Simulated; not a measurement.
# Cl2SmCs, r2SCAN: a self-consistent calculation at fixed positions

Program: an electronic-structure code (development build), plane waves with its own PAW datasets. The cell is a known structure type with other elements put in, then strained and with its atoms displaced. It was generated, and needn't be a real material.

## Input

Lengths are in Å, energies in eV and positions fractional. Keys for the starting density, mixing and convergence are left out.

```yaml
crystal:
  lattice:
    - [2.165912, 3.66484, 0.014023]
    - [-2.145756, 3.653203, 0.032922]
    - [-0.041525, -2.389431, 7.901732]
  atoms:
    - { symbol: Cl, position: [0.249466, 0.21902, 0.672581] }
    - { symbol: Cl, position: [0.828328, 0.748572, 0.3107] }
    - { symbol: Sm, position: [0.511131, 0.552734, 0.529884], spin: 5.0 }
    - { symbol: Cs, position: [0.974699, 0.980348, 0.996665] }
kpoints:
  mp_grid: { grid: [5, 5, 3], shift: [0.0, 0.0, 0.0] }
magnetization:
  spin_polarized: true
  magnetic_field: -14.73
scf:
  occupations: { method: gaussian, width: 0.0366 }
hamiltonian:
  pseudopotentials: { kind: paw }
  xc: r2scan
basis:
  ecutwfc: 500
```

## Result

- Free energy: -16118.6566 eV per cell, -4029.6642 eV per atom (its zero depends on the PAW datasets)
- Energy extrapolated to zero smearing: -16118.6563 eV per cell
- Valence electrons: 39
- k-points at the start of the run: 38
- Spin: collinear
- Total spin moment of the cell: about -7.0 μB

Electrons near each atom are the smooth valence density's integral over a sphere (radii in Å: Cl 1.28, Sm 1.40, Cs 1.40). The spheres may overlap, only waves up to 11 Å⁻¹ are summed, and the values aren't ionic charges. The spin moments are the program's own, from other spheres that don't overlap.

| Atom | Electrons | Spin moment, μB |
|---|---|---|
| Cl 1 | 6.36 | -0.01 |
| Cl 2 | 6.26 | -0.01 |
| Sm 3 | 13.90 | -5.80 |
| Cs 4 | 6.70 | -0.08 |

Long-wave Fourier components of the smooth valence density, as its integral over the cell times exp(-iG·r), in electrons:

| h k l | d, Å | Re | Im |
|---|---|---|---|
| 0 0 1 | 7.917 | -12.0 | 2.58 |
| 0 0 2 | 3.958 | 8.58 | -4.40 |
| 1 0 0 | 3.678 | -4.19 | 0.94 |
| 0 1 0 | 3.669 | -4.96 | 4.09 |
| 1 1 -1 | 3.609 | -5.39 | 2.99 |
| 1 0 -1 | 3.554 | 5.93 | 4.38 |
| 0 1 -1 | 3.523 | 5.85 | -1.35 |
| 1 1 0 | 3.509 | 5.07 | -1.83 |
| 0 1 1 | 3.164 | 17.8 | -3.17 |
| 1 0 1 | 3.153 | 17.9 | -2.95 |
| 1 1 -2 | 3.097 | 18.4 | -1.02 |
| 1 0 -2 | 2.932 | -1.65 | -3.64 |
| 1 1 1 | 2.917 | 0.32 | 5.19 |
| 0 1 -2 | 2.902 | -1.03 | -0.13 |

This state isn't known to be the ground state. An open f shell has many self-consistent states, and a run often ends in a higher one.
